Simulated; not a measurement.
# TbV2Si2, PBE: a self-consistent calculation at fixed positions

Program: an electronic-structure code (development build), plane waves with its own PAW datasets. The cell is a known structure type with other elements put in, at an estimated volume. It was generated, and needn't be a real material.

## Input

Lengths are in Å, energies in eV and positions fractional. Keys for the starting density, mixing and convergence are left out.

```yaml
crystal:
  lattice:
    - [0.0, 4.07189533, 0.0]
    - [4.07189533, 0.0, 0.0]
    - [2.03594817, 2.03594817, -4.91574212]
  atoms:
    - { symbol: Tb, position: [0.0, 0.0, 0.0], spin: 6, spin_axis: [0.28188, 0.67626, -0.6806] }
    - { symbol: V, position: [0.75, 0.25, 0.5], spin: 2, spin_axis: [-0.37827, 0.15095, 0.91331] }
    - { symbol: V, position: [0.25, 0.75, 0.5], spin: 2, spin_axis: [0.28188, 0.67626, -0.6806] }
    - { symbol: Si, position: [0.372, 0.372, 0.256] }
    - { symbol: Si, position: [0.628, 0.628, 0.744] }
kpoints:
  mp_grid: { grid: [5, 5, 4], shift: [0.0, 0.0, 0.5] }
magnetization:
  noncollinear: true
  spin_orbit: false
scf:
  occupations: { method: fermi_dirac }
hamiltonian:
  pseudopotentials: { kind: paw }
  xc: pbe
basis:
  ecutwfc: 420
```

## Result

- Free energy: -17042.1746 eV per cell, -3408.4349 eV per atom (its zero depends on the PAW datasets)
- Energy extrapolated to zero smearing: -17042.0232 eV per cell
- Valence electrons: 53
- k-points at the start of the run: 30
- Spin: spinor wavefunctions
- Total spin moment of the cell: about (1.7, 4.0, -4.0) μB

Electrons near each atom are the smooth valence density's integral over a sphere (radii in Å: Tb 1.40, V 1.40, Si 1.40). The spheres may overlap, only waves up to 11 Å⁻¹ are summed, and the values aren't ionic charges. The spin moments are the program's own, under a smooth weight round each atom that overlaps its neighbours', so an atom can show some of a neighbour's spin and they needn't add up to the total.

| Atom | Electrons | Spin moment (x, y, z), μB |
|---|---|---|
| Tb 1 | 16.76 | 1.61, 3.87, -3.90 |
| V 2 | 12.58 | -0.01, -0.03, 0.03 |
| V 3 | 12.58 | -0.01, -0.03, 0.03 |
| Si 4 | 3.90 | 0.00, 0.00, 0.00 |
| Si 5 | 3.90 | 0.00, 0.00, 0.00 |

Long-wave Fourier components of the smooth valence density, as its integral over the cell times exp(-iG·r), in electrons:

| h k l | d, Å | Re | Im |
|---|---|---|---|
| 0 0 1 | 4.916 | -6.65 | 0.00 |
| 0 1 0 | 3.762 | 10.9 | 0.00 |
| 0 1 1 | 3.762 | 10.9 | 0.00 |
| 1 0 0 | 3.762 | 10.9 | 0.00 |
| 1 0 1 | 3.762 | 10.9 | 0.00 |
| 1 1 1 | 2.879 | -3.10 | 0.00 |
| 1 -1 0 | 2.879 | -3.10 | 0.00 |
| 0 1 -1 | 2.553 | 11.0 | 0.00 |
| 1 0 -1 | 2.553 | 11.0 | 0.00 |
| 0 1 2 | 2.553 | 11.0 | 0.00 |
| 1 0 2 | 2.553 | 11.0 | 0.00 |
| 1 1 0 | 2.485 | 23.9 | 0.00 |
| 1 1 2 | 2.485 | 23.9 | 0.00 |
| 1 -1 1 | 2.485 | 23.9 | 0.00 |

This state isn't known to be the ground state. An open f shell has many self-consistent states, and a run often ends in a higher one.
